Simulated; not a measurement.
# Ba2Sb4, revPBE: a self-consistent calculation at fixed positions

Program: an electronic-structure code (development build), plane waves with its own PAW datasets. The cell is strained, with displaced atoms. It was generated, and needn't be a real material.

## Input

Lengths are in Å, energies in eV and positions fractional. Keys for the starting density, mixing and convergence are left out.

```yaml
crystal:
  lattice:
    - [5.217372, -0.017669, -0.021294]
    - [-0.01487, 4.368, -0.007123]
    - [-1.941973, -0.008659, 9.297081]
  atoms:
    - { symbol: Ba, position: [0.534373, 0.236282, 0.262778] }
    - { symbol: Ba, position: [0.611533, 0.702702, 0.666337] }
    - { symbol: Sb, position: [0.871771, 0.263637, 0.036516] }
    - { symbol: Sb, position: [0.156561, 0.736381, 0.997399] }
    - { symbol: Sb, position: [0.005189, 0.309716, 0.618395] }
    - { symbol: Sb, position: [0.873296, 0.705536, 0.385883] }
kpoints:
  mp_grid: { grid: [4, 4, 2], shift: [0.0, 0.0, 0.5] }
magnetization:
  spin_polarized: false
scf:
  occupations: { method: fermi_dirac }
  lower_state_search: "off"
hamiltonian:
  pseudopotentials: { kind: paw }
  xc: revpbe
basis:
  ecutwfc: 420
```

## Result

- Free energy: -37875.9082 eV per cell, -6312.6514 eV per atom (its zero depends on the PAW datasets)
- Energy extrapolated to zero smearing: -37875.8728 eV per cell
- Valence electrons: 80
- k-points at the start of the run: 16
- Spin: not polarised

Electrons near each atom are the smooth valence density's integral over a sphere (radii in Å: Ba 1.40, Sb 1.40). The spheres may overlap, only waves up to 11 Å⁻¹ are summed, and the values aren't ionic charges.

| Atom | Electrons |
|---|---|
| Ba 1 | 7.55 |
| Ba 2 | 7.49 |
| Sb 3 | 13.23 |
| Sb 4 | 13.16 |
| Sb 5 | 13.20 |
| Sb 6 | 13.28 |

Long-wave Fourier components of the smooth valence density, as the integral over the cell of the density times exp(-iG·r), in electrons:

| h k l | d, Å | Re | Im |
|---|---|---|---|
| 0 0 1 | 9.289 | 1.70 | -3.85 |
| 1 0 0 | 5.103 | 24.5 | 12.7 |
| 1 0 -1 | 4.927 | -3.44 | -12.8 |
| 0 0 2 | 4.644 | 15.7 | -9.18 |
| 0 1 0 | 4.368 | -10.5 | 0.12 |
| 1 0 1 | 4.124 | 7.62 | -6.58 |
| 0 1 -1 | 3.958 | 2.36 | 0.05 |
| 0 1 1 | 3.948 | 5.77 | -4.51 |
| 1 0 -2 | 3.858 | 22.6 | 0.21 |
| 1 -1 0 | 3.330 | -12.3 | 0.43 |
| 1 1 0 | 3.306 | 0.58 | -5.29 |
| 1 -1 -1 | 3.277 | -2.77 | -0.21 |
| 1 1 -1 | 3.260 | 9.31 | 3.73 |
| 0 1 -2 | 3.187 | 16.5 | 1.17 |

This state isn't known to be the ground state.
